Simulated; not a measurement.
# Li3FOPd3Sc, r2SCAN: a self-consistent calculation at fixed positions

Program: an electronic-structure code (development build), plane waves with its own PAW datasets. The cell is a stack of two films. It was generated, and needn't be a real material.

## Input

Lengths are in Å, energies in eV and positions fractional. Keys for the starting density, mixing and convergence are left out.

```yaml
crystal:
  lattice:
    - [3.704625, 0.002684, 0.004774]
    - [0.002684, 3.714735, -0.000887]
    - [0.010548, -0.001961, 8.189204]
  atoms:
    - { symbol: Li, position: [0.522365, 0.01562, 0.294412] }
    - { symbol: Li, position: [0.517942, 0.520511, 0.099388] }
    - { symbol: Li, position: [0.040677, 0.505109, 0.300506] }
    - { symbol: F, position: [0.020577, 0.020404, 0.096473] }
    - { symbol: O, position: [0.510613, 0.523311, 0.297103] }
    - { symbol: Pd, position: [0.430921, 0.340713, 0.573672] }
    - { symbol: Pd, position: [0.906139, 0.840614, 0.577062] }
    - { symbol: Pd, position: [0.934996, 0.330718, 0.840729] }
    - { symbol: Sc, position: [0.4136, 0.845709, 0.835252] }
kpoints:
  mp_grid: { grid: [5, 5, 3], shift: [0.0, 0.5, 0.0] }
magnetization:
  spin_polarized: false
scf:
  occupations: { method: cold, width: 0.2533 }
  lower_state_search: "off"
hamiltonian:
  pseudopotentials: { kind: paw }
  xc: r2scan
basis:
  ecutwfc: 500
```

## Result

- Free energy: -25096.0832 eV per cell, -2788.4537 eV per atom (its zero depends on the PAW datasets)
- Energy extrapolated to zero smearing: -25096.0861 eV per cell
- Valence electrons: 87
- k-points at the start of the run: 38
- Spin: not polarised

Electrons near each atom are the smooth valence density's integral over a sphere (radii in Å: Li 1.40, F 0.96, O 0.95, Pd 1.40, Sc 1.40). The spheres may overlap, only waves up to 11 Å⁻¹ are summed, and the values aren't ionic charges.

| Atom | Electrons |
|---|---|
| Li 1 | 3.65 |
| Li 2 | 3.99 |
| Li 3 | 3.77 |
| F 4 | 6.67 |
| O 5 | 5.79 |
| Pd 6 | 17.43 |
| Pd 7 | 17.46 |
| Pd 8 | 17.47 |
| Sc 9 | 9.71 |

Long-wave Fourier components of the smooth valence density, as its integral over the cell times exp(-iG·r), in electrons:

| h k l | d, Å | Re | Im |
|---|---|---|---|
| 0 0 1 | 8.189 | -11.5 | 22.0 |
| 0 0 2 | 4.095 | 1.49 | -5.72 |
| 0 1 0 | 3.715 | -3.70 | -5.63 |
| 1 0 0 | 3.705 | 3.76 | 2.94 |
| 0 1 -1 | 3.384 | -1.37 | -4.46 |
| 0 1 1 | 3.382 | 7.78 | -2.77 |
| 1 0 1 | 3.379 | 6.48 | 6.19 |
| 1 0 -1 | 3.372 | 11.0 | -8.13 |
| 0 1 -2 | 2.752 | 1.24 | 8.54 |
| 1 0 2 | 2.751 | 2.14 | -0.34 |
| 0 1 2 | 2.751 | 9.10 | -7.12 |
| 1 0 -2 | 2.744 | 2.98 | 0.57 |
| 0 0 3 | 2.730 | -15.4 | 21.3 |
| 1 1 0 | 2.625 | 7.14 | 3.20 |

This state isn't known to be the ground state.
